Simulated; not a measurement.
# HgNMn3, a composed functional: a self-consistent calculation at fixed positions

Program: an electronic-structure code (development build), plane waves with its own PAW datasets. The cell is a known structure type with other elements put in, at an estimated volume. It was generated, and needn't be a real material.

## Input

Lengths are in Å, energies in eV and positions fractional. Keys for the starting density, mixing and convergence are left out.

```yaml
crystal:
  lattice:
    - [4.109637, 0.0, 0.0]
    - [0.0, 4.109637, 0.0]
    - [0.0, 0.0, 4.109637]
  atoms:
    - { symbol: Hg, position: [0.0, 0.0, 0.0] }
    - { symbol: "N", position: [0.5, 0.5, 0.5] }
    - { symbol: Mn, position: [0.0, 0.5, 0.5] }
    - { symbol: Mn, position: [0.5, 0.0, 0.5] }
    - { symbol: Mn, position: [0.5, 0.5, 0.0] }
kpoints:
  mp_grid: { grid: [3, 3, 3], shift: [0, 0, 0] }
magnetization:
  spin_polarized: false
scf:
  occupations: { method: fermi_dirac }
hamiltonian:
  pseudopotentials: { kind: paw }
  xc:
    exchange: hjs_pbesol
    correlation: pbesol
    exx: { coeff: 0.314, omega: 0.161 }
basis:
  ecutwfc: 420
```

## Result

The hybrid ran on the mesh above. Its free energy and density were then corrected to a 5×5×5 mesh, by adding the change that a PBEsol run showed between the two meshes.

- Free energy: -25726.4508 eV per cell, -5145.2902 eV per atom (its zero depends on the PAW datasets)
- Valence electrons: 70
- k-points at the start of the run: 4
- Spin: not polarised

Electrons near each atom are the smooth valence density's integral over a sphere (radii in Å: Hg 1.40, N 1.02, Mn 1.40). The spheres may overlap, only waves up to 11 Å⁻¹ are summed, and the values aren't ionic charges.

| Atom | Electrons |
|---|---|
| Hg 1 | 18.72 |
| N 2 | 4.90 |
| Mn 3 | 14.52 |
| Mn 4 | 14.52 |
| Mn 5 | 14.52 |

Long-wave Fourier components of the smooth valence density, as its integral over the cell times exp(-iG·r), in electrons:

| h k l | d, Å | Re | Im |
|---|---|---|---|
| 0 0 1 | 4.110 | -0.72 | 0.00 |
| 0 1 0 | 4.110 | -0.72 | 0.00 |
| 1 0 0 | 4.110 | -0.72 | 0.00 |
| 0 1 1 | 2.906 | 5.17 | 0.00 |
| 0 1 -1 | 2.906 | 5.17 | 0.00 |
| 1 0 1 | 2.906 | 5.17 | 0.00 |
| 1 0 -1 | 2.906 | 5.17 | 0.00 |
| 1 1 0 | 2.906 | 5.17 | 0.00 |
| 1 -1 0 | 2.906 | 5.17 | 0.00 |
| 1 1 1 | 2.373 | 33.4 | 0.00 |
| 1 1 -1 | 2.373 | 33.4 | 0.00 |
| 1 -1 1 | 2.373 | 33.4 | 0.00 |
| 1 -1 -1 | 2.373 | 33.4 | 0.00 |
| 0 0 2 | 2.055 | 33.2 | 0.00 |

This state isn't known to be the ground state.
